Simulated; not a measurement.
# Tl2Au2C2Se6, r2SCAN: a self-consistent calculation at fixed positions

Program: an electronic-structure code (development build), plane waves with its own PAW datasets. The cell is a known structure type with other elements put in, then strained and with its atoms displaced. It was generated, and needn't be a real material.

## Input

Lengths are in Å, energies in eV and positions fractional. Keys for the starting density, mixing and convergence are left out.

```yaml
crystal:
  lattice:
    - [5.834486, 3.485916, -0.006773]
    - [5.851358, -3.514729, -0.046798]
    - [-1.809042, -3.535937, -7.120974]
  atoms:
    - { symbol: Tl, position: [0.044509, 0.267756, 0.801862] }
    - { symbol: Tl, position: [0.967196, 0.686549, 0.254562] }
    - { symbol: Au, position: [0.245365, 0.760004, 0.019893] }
    - { symbol: Au, position: [0.765064, 0.233667, 0.010849] }
    - { symbol: C, position: [0.400719, 0.011684, 0.357232] }
    - { symbol: C, position: [0.61285, 0.986659, 0.657224] }
    - { symbol: Se, position: [0.408183, 0.233063, 0.192795] }
    - { symbol: Se, position: [0.596665, 0.751489, 0.817833] }
    - { symbol: Se, position: [0.985328, 0.815982, 0.687408] }
    - { symbol: Se, position: [0.540553, 0.642438, 0.340664] }
    - { symbol: Se, position: [0.975779, 0.198818, 0.324904] }
    - { symbol: Se, position: [0.505581, 0.304202, 0.691247] }
kpoints:
  mp_grid: { grid: [4, 3, 3], shift: [0.5, 0.0, 0.5] }
magnetization:
  spin_polarized: false
scf:
  occupations: { method: cold, width: 0.0534 }
  lower_state_search: "off"
hamiltonian:
  pseudopotentials: { kind: paw }
  xc: r2scan
basis:
  ecutwfc: 500
```

## Result

- Free energy: -82610.6791 eV per cell, -6884.2233 eV per atom (its zero depends on the PAW datasets)
- Energy extrapolated to zero smearing: -82610.6789 eV per cell
- Valence electrons: 168
- k-points at the start of the run: 18
- Spin: not polarised

Electrons near each atom are the smooth valence density's integral over a sphere (radii in Å: Tl 1.40, Au 1.40, C 1.06, Se 1.40). The spheres may overlap, only waves up to 11 Å⁻¹ are summed, and the values aren't ionic charges.

| Atom | Electrons |
|---|---|
| Tl 1 | 11.17 |
| Tl 2 | 11.14 |
| Au 3 | 17.93 |
| Au 4 | 18.04 |
| C 5 | 3.29 |
| C 6 | 3.46 |
| Se 7 | 14.95 |
| Se 8 | 14.87 |
| Se 9 | 14.99 |
| Se 10 | 14.97 |
| Se 11 | 14.98 |
| Se 12 | 15.18 |

Long-wave Fourier components of the smooth valence density, as its integral over the cell times exp(-iG·r), in electrons:

| h k l | d, Å | Re | Im |
|---|---|---|---|
| 0 0 1 | 7.109 | 19.2 | -2.28 |
| 1 0 -1 | 5.766 | 10.6 | -2.41 |
| 0 1 0 | 5.759 | 2.40 | -3.33 |
| 1 1 0 | 5.667 | 21.9 | -0.82 |
| 0 1 1 | 5.289 | -6.72 | 3.11 |
| 1 0 0 | 5.229 | -5.99 | 7.09 |
| 1 1 -1 | 5.074 | 28.7 | -0.09 |
| 1 1 1 | 3.983 | 5.01 | -3.12 |
| 1 0 -2 | 3.979 | 10.9 | -5.96 |
| 0 1 -1 | 3.949 | 9.71 | -7.32 |
| 0 0 2 | 3.554 | -36.0 | 5.49 |
| 0 1 2 | 3.516 | -5.75 | -3.00 |
| 1 -1 -1 | 3.500 | -27.9 | -1.83 |
| 1 0 1 | 3.478 | -9.72 | -4.33 |

This state isn't known to be the ground state.
